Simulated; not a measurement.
# Zn4Ti2O8, a composed functional: a self-consistent calculation at fixed positions

Program: an electronic-structure code (development build), plane waves with its own PAW datasets. The cell is a known structure type with other elements put in, at an estimated volume. It was generated, and needn't be a real material.

## Input

Lengths are in Å, energies in eV and positions fractional. Keys for the starting density, mixing and convergence are left out.

```yaml
crystal:
  lattice:
    - [0.0, 4.29236936, 4.29236936]
    - [4.29236936, 0.0, 4.29236936]
    - [4.29236936, 4.29236936, 0.0]
  atoms:
    - { symbol: Zn, position: [0.5, 0.5, 0.5] }
    - { symbol: Zn, position: [0.0, 0.5, 0.5] }
    - { symbol: Zn, position: [0.5, 0.5, 0.0] }
    - { symbol: Zn, position: [0.5, 0.0, 0.5] }
    - { symbol: Ti, position: [0.875, 0.875, 0.875] }
    - { symbol: Ti, position: [0.125, 0.125, 0.125] }
    - { symbol: O, position: [0.25, 0.25, 0.25] }
    - { symbol: O, position: [0.25, 0.75, 0.75] }
    - { symbol: O, position: [0.25, 0.25, 0.75] }
    - { symbol: O, position: [0.75, 0.25, 0.75] }
    - { symbol: O, position: [0.75, 0.25, 0.25] }
    - { symbol: O, position: [0.75, 0.75, 0.75] }
    - { symbol: O, position: [0.25, 0.75, 0.25] }
    - { symbol: O, position: [0.75, 0.75, 0.25] }
kpoints:
  mp_grid: { grid: [4, 4, 4], shift: [0.0, 0.0, 0.0] }
magnetization:
  spin_polarized: false
scf:
  occupations: { method: fermi_dirac, width: 0.0117 }
  lower_state_search: "off"
hamiltonian:
  pseudopotentials: { kind: paw }
  xc: { exchange: { b88: 0.3, rpw86: 0.7 }, correlation: lyp }
basis:
  ecutwfc: 420
```

## Result

- Free energy: -22995.1861 eV per cell, -1642.5133 eV per atom (its zero depends on the PAW datasets)
- Energy extrapolated to zero smearing: -22995.1861 eV per cell
- Valence electrons: 120
- k-points at the start of the run: 8
- Spin: not polarised

Electrons near each atom are the smooth valence density's integral over a sphere (radii in Å: Zn 1.40, Ti 1.40, O 0.95). The spheres may overlap, only waves up to 11 Å⁻¹ are summed, and the values aren't ionic charges.

| Atom | Electrons |
|---|---|
| Zn 1 | 11.38 |
| Zn 2 | 11.38 |
| Zn 3 | 11.38 |
| Zn 4 | 11.38 |
| Ti 5 | 12.14 |
| Ti 6 | 12.14 |
| O 7 | 5.75 |
| O 8 | 5.75 |
| O 9 | 5.75 |
| O 10 | 5.75 |
| O 11 | 5.75 |
| O 12 | 5.75 |
| O 13 | 5.75 |
| O 14 | 5.75 |

Long-wave Fourier components of the smooth valence density, as its integral over the cell times exp(-iG·r), in electrons:

| h k l | d, Å | Re | Im |
|---|---|---|---|
| 0 0 1 | 4.956 | -6.93 | 0.00 |
| 0 1 0 | 4.956 | -6.93 | 0.00 |
| 1 0 0 | 4.956 | -6.93 | 0.00 |
| 1 1 1 | 4.956 | 6.93 | 0.00 |
| 0 1 -1 | 3.035 | 14.4 | 0.00 |
| 1 0 -1 | 3.035 | 14.4 | 0.00 |
| 1 1 2 | 3.035 | -14.4 | 0.00 |
| 1 -1 0 | 3.035 | 14.4 | 0.00 |
| 1 2 1 | 3.035 | -14.4 | 0.00 |
| 2 1 1 | 3.035 | -14.4 | 0.00 |
| 0 1 2 | 2.588 | -24.6 | 0.00 |
| 0 2 1 | 2.588 | -24.6 | 0.00 |
| 1 0 2 | 2.588 | -24.6 | 0.00 |
| 1 1 -1 | 2.588 | 24.6 | 0.00 |

This state isn't known to be the ground state.
